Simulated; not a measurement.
# In4S6, PBE: a self-consistent calculation at fixed positions

Program: an electronic-structure code (development build), plane waves with its own PAW datasets. The cell is strained, with displaced atoms. It was generated, and needn't be a real material.

## Input

Lengths are in Å, energies in eV and positions fractional. Keys for the starting density, mixing and convergence are left out.

```yaml
crystal:
  lattice:
    - [6.794127, -0.236135, 0.113578]
    - [-3.601563, 6.077006, -0.049495]
    - [-3.363844, 2.111899, 5.797348]
  atoms:
    - { symbol: In, position: [0.338602, 0.613961, 0.058874] }
    - { symbol: In, position: [0.143502, 0.807439, 0.438442] }
    - { symbol: In, position: [0.611517, 0.296217, 0.931934] }
    - { symbol: In, position: [0.879826, 0.188769, 0.585595] }
    - { symbol: S, position: [0.579151, 0.723833, 0.703666] }
    - { symbol: S, position: [0.224433, 0.088115, 0.738223] }
    - { symbol: S, position: [0.943638, 0.411048, 0.74961] }
    - { symbol: S, position: [0.447862, 0.25096, 0.241058] }
    - { symbol: S, position: [0.698036, 0.895935, 0.219769] }
    - { symbol: S, position: [0.116197, 0.599326, 0.247196] }
kpoints:
  mp_grid: { grid: [4, 3, 3], shift: [0.0, 0.0, 0.0] }
magnetization:
  spin_polarized: false
scf:
  occupations: { method: fermi_dirac, width: 0.0154 }
  lower_state_search: "off"
hamiltonian:
  pseudopotentials: { kind: paw }
  xc: pbe
basis:
  ecutwfc: 420
```

## Result

- Free energy: -27805.3839 eV per cell, -2780.5384 eV per atom (its zero depends on the PAW datasets)
- Energy extrapolated to zero smearing: -27805.3835 eV per cell
- Valence electrons: 88
- k-points at the start of the run: 19
- Spin: not polarised

Electrons near each atom are the smooth valence density's integral over a sphere (radii in Å: In 1.40, S 1.32). The spheres may overlap, only waves up to 11 Å⁻¹ are summed, and the values aren't ionic charges.

| Atom | Electrons |
|---|---|
| In 1 | 11.48 |
| In 2 | 11.34 |
| In 3 | 11.41 |
| In 4 | 11.63 |
| S 5 | 5.17 |
| S 6 | 5.41 |
| S 7 | 5.54 |
| S 8 | 5.24 |
| S 9 | 5.27 |
| S 10 | 5.43 |

Long-wave Fourier components of the smooth valence density, as its integral over the cell times exp(-iG·r), in electrons:

| h k l | d, Å | Re | Im |
|---|---|---|---|
| 0 0 1 | 5.849 | 0.15 | 1.89 |
| 1 -1 -1 | 5.689 | 3.42 | -1.40 |
| 0 1 0 | 5.626 | -4.17 | -2.45 |
| 1 0 0 | 5.491 | -0.94 | -4.20 |
| 1 -1 0 | 5.061 | -14.8 | 3.07 |
| 0 1 1 | 4.933 | 0.42 | -2.40 |
| 1 0 -1 | 4.727 | -11.6 | -3.69 |
| 1 0 1 | 3.535 | -29.6 | 2.48 |
| 1 -2 -1 | 3.531 | 19.3 | -5.20 |
| 0 1 -1 | 3.523 | -26.5 | -4.75 |
| 1 -1 -2 | 3.509 | -32.3 | 2.89 |
| 2 -1 -1 | 3.389 | 23.8 | 0.20 |
| 1 1 0 | 3.324 | 21.3 | 5.32 |
| 1 -1 1 | 3.077 | 0.96 | 1.45 |

This state isn't known to be the ground state.
